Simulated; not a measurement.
# Be2Se2, r2SCAN: a self-consistent calculation at fixed positions

Program: an electronic-structure code (development build), plane waves with its own PAW datasets. The cell is strained, with displaced atoms. It was generated, and needn't be a real material.

## Input

Lengths are in Å, energies in eV and positions fractional. Keys for the starting density, mixing and convergence are left out.

```yaml
crystal:
  lattice:
    - [-2.572629, -0.016231, 2.584866]
    - [2.594373, -0.032158, 2.606609]
    - [-0.015927, 5.003301, -0.048389]
  atoms:
    - { symbol: Be, position: [0.041033, 0.00473, 0.98686] }
    - { symbol: Be, position: [0.506984, 0.451749, 0.503478] }
    - { symbol: Se, position: [0.014339, 0.552138, 0.260708] }
    - { symbol: Se, position: [0.493722, 0.986183, 0.744832] }
kpoints:
  mp_grid: { grid: [5, 5, 4], shift: [0.0, 0.5, 0.5] }
magnetization:
  spin_polarized: false
scf:
  occupations: { method: fermi_dirac }
  lower_state_search: "off"
hamiltonian:
  pseudopotentials: { kind: paw }
  xc: r2scan
basis:
  ecutwfc: 500
```

## Result

- Free energy: -11146.2453 eV per cell, -2786.5613 eV per atom (its zero depends on the PAW datasets)
- Energy extrapolated to zero smearing: -11146.2453 eV per cell
- Valence electrons: 36
- k-points at the start of the run: 50
- Spin: not polarised

Electrons near each atom are the smooth valence density's integral over a sphere (radii in Å: Be 1.31, Se 1.40). The spheres may overlap, only waves up to 11 Å⁻¹ are summed, and the values aren't ionic charges.

| Atom | Electrons |
|---|---|
| Be 1 | 2.16 |
| Be 2 | 2.19 |
| Se 3 | 15.31 |
| Se 4 | 15.40 |

Long-wave Fourier components of the smooth valence density, as the integral over the cell of the density times exp(-iG·r), in electrons:

| h k l | d, Å | Re | Im |
|---|---|---|---|
| 0 0 1 | 5.003 | -1.37 | 0.13 |
| 0 1 0 | 3.677 | 0.63 | 4.73 |
| 1 0 0 | 3.647 | -0.07 | -1.77 |
| 0 1 -1 | 2.988 | -1.20 | -21.4 |
| 1 0 -1 | 2.959 | 1.16 | 21.6 |
| 0 1 1 | 2.938 | 3.86 | 20.9 |
| 1 0 1 | 2.934 | 0.08 | -21.5 |
| 1 1 0 | 2.595 | -18.2 | 2.75 |
| 1 -1 0 | 2.583 | -18.8 | -2.04 |
| 0 0 2 | 2.501 | -18.5 | 0.70 |
| 1 1 -1 | 2.322 | -3.93 | 0.40 |
| 1 -1 1 | 2.301 | -1.61 | -0.15 |
| 1 -1 -1 | 2.290 | 3.31 | 0.36 |
| 1 1 1 | 2.286 | 5.54 | -1.01 |

This state isn't known to be the ground state.
